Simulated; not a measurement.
# FeCo, PBEsol: a self-consistent calculation at fixed positions

Program: an electronic-structure code (development build), plane waves with its own PAW datasets. The cell is a known structure type with other elements put in, at an estimated volume. It was generated, and needn't be a real material.

## Input

Lengths are in Å, energies in eV and positions fractional. Keys for the starting density, mixing and convergence are left out.

```yaml
crystal:
  lattice:
    - [2.53616773, 0.0, 0.0]
    - [0.0, 2.53616773, 0.0]
    - [0.0, 0.0, 3.5866828]
  atoms:
    - { symbol: Fe, position: [0.0, 0.0, 0.0], spin: 2.75, spin_axis: [0.0, 0.0, 1.0] }
    - { symbol: Co, position: [0.5, 0.5, 0.5], spin: 2.07, spin_axis: [0.25086, 0.0, -0.96802] }
kpoints:
  mp_grid: { grid: [7, 7, 5], shift: [0.0, 0.0, 0.5] }
magnetization:
  noncollinear: true
  spin_orbit: false
scf:
  occupations: { method: fermi_dirac, width: 0.0462 }
hamiltonian:
  pseudopotentials: { kind: paw }
  xc: pbesol
basis:
  ecutwfc: 420
```

## Result

The moments were held by a constraint that the input above leaves out: spin_locking {"lock_directions": true}.

- Free energy: -9541.4879 eV per cell, -4770.7440 eV per atom (its zero depends on the PAW datasets)
- Energy extrapolated to zero smearing: -9541.4751 eV per cell
- Valence electrons: 33
- k-points at the start of the run: 30
- Spin: spinor wavefunctions
- Total spin moment of the cell: about (0.0, 0.0, 2.2) μB

Electrons near each atom are the smooth valence density's integral over a sphere (radii in Å: Fe 1.40, Co 1.39). The spheres may overlap, only waves up to 11 Å⁻¹ are summed, and the values aren't ionic charges. The spin moments are the program's own, under a smooth weight round each atom that overlaps its neighbours', so an atom can show some of a neighbour's spin and they needn't add up to the total.

| Atom | Electrons | Spin moment (x, y, z), μB |
|---|---|---|
| Fe 1 | 15.90 | 0.00, 0.00, 2.13 |
| Co 2 | 16.91 | 0.00, 0.00, 0.03 |

Long-wave Fourier components of the smooth valence density, as its integral over the cell times exp(-iG·r), in electrons:

| h k l | d, Å | Re | Im |
|---|---|---|---|
| 0 0 1 | 3.587 | -1.15 | 0.00 |
| 0 1 0 | 2.536 | -1.20 | 0.00 |
| 1 0 0 | 2.536 | -1.20 | 0.00 |
| 0 1 1 | 2.071 | 18.4 | 0.00 |
| 0 1 -1 | 2.071 | 18.4 | 0.00 |
| 1 0 1 | 2.071 | 18.4 | 0.00 |
| 1 0 -1 | 2.071 | 18.4 | 0.00 |
| 1 1 0 | 1.793 | 16.0 | 0.00 |
| 1 -1 0 | 1.793 | 16.0 | 0.00 |
| 0 0 2 | 1.793 | 16.0 | 0.00 |
| 1 1 1 | 1.604 | -1.16 | 0.00 |
| 1 1 -1 | 1.604 | -1.16 | 0.00 |
| 1 -1 1 | 1.604 | -1.16 | 0.00 |
| 1 -1 -1 | 1.604 | -1.16 | 0.00 |
